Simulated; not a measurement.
# Al2P2O8Au, a composed functional: a self-consistent calculation at fixed positions

Program: an electronic-structure code (development build), plane waves with its own PAW datasets. The cell is a crystal's, with a point defect. It was generated, and needn't be a real material.

## Input

Lengths are in Å, energies in eV and positions fractional. Keys for the starting density, mixing and convergence are left out.

```yaml
crystal:
  lattice:
    - [5.343289, 0.003606, 0.00458]
    - [-2.635486, 4.640183, 0.004093]
    - [0.007484, 0.011957, 8.724774]
  atoms:
    - { symbol: Al, position: [0.362124, 0.672559, 0.048373] }
    - { symbol: Al, position: [0.669652, 0.373298, 0.571916] }
    - { symbol: P, position: [0.313021, 0.669688, 0.438335] }
    - { symbol: P, position: [0.694949, 0.297967, 0.934137] }
    - { symbol: O, position: [0.324958, 0.622938, 0.28335] }
    - { symbol: O, position: [0.664945, 0.365038, 0.784803] }
    - { symbol: O, position: [0.566334, 0.974388, 0.990559] }
    - { symbol: O, position: [0.479292, 0.075334, 0.473849] }
    - { symbol: O, position: [0.990504, 0.427505, 0.97122] }
    - { symbol: O, position: [0.985354, 0.529606, 0.496998] }
    - { symbol: O, position: [0.549141, 0.406949, 0.025446] }
    - { symbol: O, position: [0.43676, 0.554071, 0.518529] }
    - { symbol: Au, position: [0.109076, 0.979572, 0.790791] }
kpoints:
  mp_grid: { grid: [4, 4, 2], shift: [0.0, 0.0, 0.0] }
magnetization:
  spin_polarized: false
scf:
  occupations: { method: fermi_dirac }
  lower_state_search: "off"
hamiltonian:
  pseudopotentials: { kind: paw }
  xc: { exchange: slater, correlation: pbe }
basis:
  ecutwfc: 420
```

## Result

- Free energy: -19570.4871 eV per cell, -1505.4221 eV per atom (its zero depends on the PAW datasets)
- Energy extrapolated to zero smearing: -19570.4549 eV per cell
- Valence electrons: 83
- k-points at the start of the run: 20
- Spin: not polarised

Electrons near each atom are the smooth valence density's integral over a sphere (radii in Å: Al 1.40, P 1.39, O 0.95, Au 1.40). The spheres may overlap, only waves up to 11 Å⁻¹ are summed, and the values aren't ionic charges.

| Atom | Electrons |
|---|---|
| Al 1 | 3.77 |
| Al 2 | 4.57 |
| P 3 | 10.47 |
| P 4 | 11.83 |
| O 5 | 6.01 |
| O 6 | 6.06 |
| O 7 | 5.99 |
| O 8 | 5.69 |
| O 9 | 6.02 |
| O 10 | 5.92 |
| O 11 | 5.98 |
| O 12 | 6.15 |
| Au 13 | 17.58 |

Long-wave Fourier components of the smooth valence density, as its integral over the cell times exp(-iG·r), in electrons:

| h k l | d, Å | Re | Im |
|---|---|---|---|
| 0 0 1 | 8.725 | 4.49 | 17.7 |
| 1 0 0 | 4.648 | -6.47 | -7.79 |
| 0 1 0 | 4.642 | -5.44 | -2.66 |
| 1 -1 0 | 4.614 | -9.37 | -10.9 |
| 0 0 2 | 4.362 | 13.6 | 15.7 |
| 1 0 1 | 4.107 | 0.71 | 20.9 |
| 0 1 1 | 4.103 | 13.1 | 4.69 |
| 1 0 -1 | 4.097 | 4.99 | -3.65 |
| 0 1 -1 | 4.093 | -1.18 | -21.6 |
| 1 -1 1 | 4.079 | 21.4 | 4.25 |
| 1 -1 -1 | 4.079 | -18.0 | -13.5 |
| 1 0 2 | 3.185 | -9.78 | 13.1 |
| 0 1 2 | 3.183 | -13.8 | 0.75 |
| 1 0 -2 | 3.176 | -17.3 | 4.06 |

This state isn't known to be the ground state.
